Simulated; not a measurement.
# BF6K2Ce, PBE: a self-consistent calculation at fixed positions

Program: an electronic-structure code (development build), plane waves with its own PAW datasets. The cell is a known structure type with other elements put in, then strained and with its atoms displaced. It was generated, and needn't be a real material.

## Input

Lengths are in Å, energies in eV and positions fractional. Keys for the starting density, mixing and convergence are left out.

```yaml
crystal:
  lattice:
    - [0.052038, 4.2181, 4.171883]
    - [4.222574, 0.038682, 4.18524]
    - [4.163457, 4.17234, 0.097799]
  atoms:
    - { symbol: B, position: [0.002599, 0.022231, 0.984934] }
    - { symbol: F, position: [0.796704, 0.189897, 0.260887] }
    - { symbol: F, position: [0.234397, 0.743843, 0.230778] }
    - { symbol: F, position: [0.179833, 0.80511, 0.787136] }
    - { symbol: F, position: [0.763707, 0.255943, 0.746174] }
    - { symbol: F, position: [0.239103, 0.231059, 0.792065] }
    - { symbol: F, position: [0.800963, 0.809184, 0.162415] }
    - { symbol: K, position: [0.240608, 0.235237, 0.264848] }
    - { symbol: K, position: [0.73094, 0.754909, 0.797509] }
    - { symbol: Ce, position: [0.5142, 0.502559, 0.492993] }
kpoints:
  mp_grid: { grid: [4, 4, 4], shift: [0.0, 0.5, 0.5] }
magnetization:
  spin_polarized: false
scf:
  occupations: { method: fermi_dirac }
  lower_state_search: "off"
hamiltonian:
  pseudopotentials: { kind: paw }
  xc: pbe
basis:
  ecutwfc: 420
```

## Result

- Free energy: -14661.7704 eV per cell, -1466.1770 eV per atom (its zero depends on the PAW datasets)
- Energy extrapolated to zero smearing: -14661.6088 eV per cell
- Valence electrons: 75
- k-points at the start of the run: 32
- Spin: not polarised

Electrons near each atom are the smooth valence density's integral over a sphere (radii in Å: B 1.15, F 0.96, K 1.40, Ce 1.40). The spheres may overlap, only waves up to 11 Å⁻¹ are summed, and the values aren't ionic charges.

| Atom | Electrons |
|---|---|
| B 1 | 2.61 |
| F 2 | 6.72 |
| F 3 | 6.71 |
| F 4 | 6.73 |
| F 5 | 6.75 |
| F 6 | 6.73 |
| F 7 | 6.74 |
| K 8 | 7.85 |
| K 9 | 7.86 |
| Ce 10 | 9.65 |

Long-wave Fourier components of the smooth valence density, as its integral over the cell times exp(-iG·r), in electrons:

| h k l | d, Å | Re | Im |
|---|---|---|---|
| 1 1 1 | 4.873 | -4.14 | 0.49 |
| 0 1 0 | 4.813 | 2.06 | -0.51 |
| 1 0 0 | 4.792 | 1.98 | 0.67 |
| 0 0 1 | 4.722 | 2.21 | 0.19 |
| 1 0 1 | 4.175 | 8.05 | -0.47 |
| 0 1 1 | 4.166 | 10.0 | 4.78 |
| 1 1 0 | 4.128 | 10.0 | 1.39 |
| 1 2 1 | 2.972 | 6.10 | 2.59 |
| 2 1 1 | 2.966 | 5.31 | 1.01 |
| 1 -1 0 | 2.952 | 7.43 | -0.04 |
| 1 1 2 | 2.946 | 4.17 | -1.65 |
| 0 1 -1 | 2.906 | 6.20 | 6.35 |
| 1 0 -1 | 2.894 | 7.47 | 1.45 |
| 2 1 2 | 2.534 | -7.80 | 0.08 |

This state isn't known to be the ground state.
